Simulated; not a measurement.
# La2Si2O8, PBE: a self-consistent calculation at fixed positions

Program: an electronic-structure code (development build), plane waves with its own PAW datasets. The cell is a known structure type with other elements put in, then strained and with its atoms displaced. It was generated, and needn't be a real material.

## Input

Lengths are in Å, energies in eV and positions fractional. Keys for the starting density, mixing and convergence are left out.

```yaml
crystal:
  lattice:
    - [-3.521086, 3.472224, 3.0846]
    - [3.504115, -3.523534, 3.123363]
    - [3.484879, 3.487327, -3.14252]
  atoms:
    - { symbol: La, position: [0.868841, 0.121845, 0.739264] }
    - { symbol: La, position: [0.127489, 0.881077, 0.254665] }
    - { symbol: Si, position: [0.376682, 0.624106, 0.74137] }
    - { symbol: Si, position: [0.613813, 0.365282, 0.236862] }
    - { symbol: O, position: [0.28624, 0.210967, 0.078946] }
    - { symbol: O, position: [0.214435, 0.635787, 0.931459] }
    - { symbol: O, position: [0.633162, 0.209232, 0.413403] }
    - { symbol: O, position: [0.211147, 0.276601, 0.580168] }
    - { symbol: O, position: [0.706891, 0.78318, 0.920538] }
    - { symbol: O, position: [0.786949, 0.728781, 0.425962] }
    - { symbol: O, position: [0.363268, 0.785436, 0.567846] }
    - { symbol: O, position: [0.800503, 0.376561, 0.081536] }
kpoints:
  mp_grid: { grid: [4, 4, 4], shift: [0.5, 0.5, 0.0] }
magnetization:
  spin_polarized: false
scf:
  occupations: { method: fermi_dirac }
  lower_state_search: "off"
hamiltonian:
  pseudopotentials: { kind: paw }
  xc: pbe
basis:
  ecutwfc: 420
```

## Result

- Free energy: -18322.5745 eV per cell, -1526.8812 eV per atom (its zero depends on the PAW datasets)
- Energy extrapolated to zero smearing: -18322.4671 eV per cell
- Valence electrons: 78
- k-points at the start of the run: 32
- Spin: not polarised

Electrons near each atom are the smooth valence density's integral over a sphere (radii in Å: La 1.40, Si 1.40, O 0.95). The spheres may overlap, only waves up to 11 Å⁻¹ are summed, and the values aren't ionic charges.

| Atom | Electrons |
|---|---|
| La 1 | 8.45 |
| La 2 | 8.46 |
| Si 3 | 7.85 |
| Si 4 | 7.93 |
| O 5 | 5.90 |
| O 6 | 5.76 |
| O 7 | 5.86 |
| O 8 | 5.83 |
| O 9 | 5.87 |
| O 10 | 5.76 |
| O 11 | 5.86 |
| O 12 | 5.82 |

Long-wave Fourier components of the smooth valence density, as its integral over the cell times exp(-iG·r), in electrons:

| h k l | d, Å | Re | Im |
|---|---|---|---|
| 1 -1 0 | 4.957 | 0.59 | 0.40 |
| 0 0 1 | 4.905 | -0.60 | -0.79 |
| 0 1 -1 | 4.671 | -3.68 | 0.18 |
| 1 0 -1 | 4.654 | 2.53 | -0.19 |
| 0 1 0 | 4.628 | 3.06 | 0.21 |
| 1 0 0 | 4.594 | 1.92 | -0.24 |
| 1 -1 -1 | 3.494 | 20.6 | -1.27 |
| 1 -1 1 | 3.479 | -21.2 | 0.20 |
| 1 1 -1 | 3.104 | -0.95 | -0.35 |
| 1 -2 1 | 2.807 | 4.84 | -0.64 |
| 1 -2 0 | 2.802 | 7.62 | -0.24 |
| 2 -1 -1 | 2.796 | -5.85 | -0.09 |
| 1 0 -2 | 2.794 | 6.33 | 0.08 |
| 0 1 -2 | 2.794 | 6.61 | 1.00 |

This state isn't known to be the ground state.
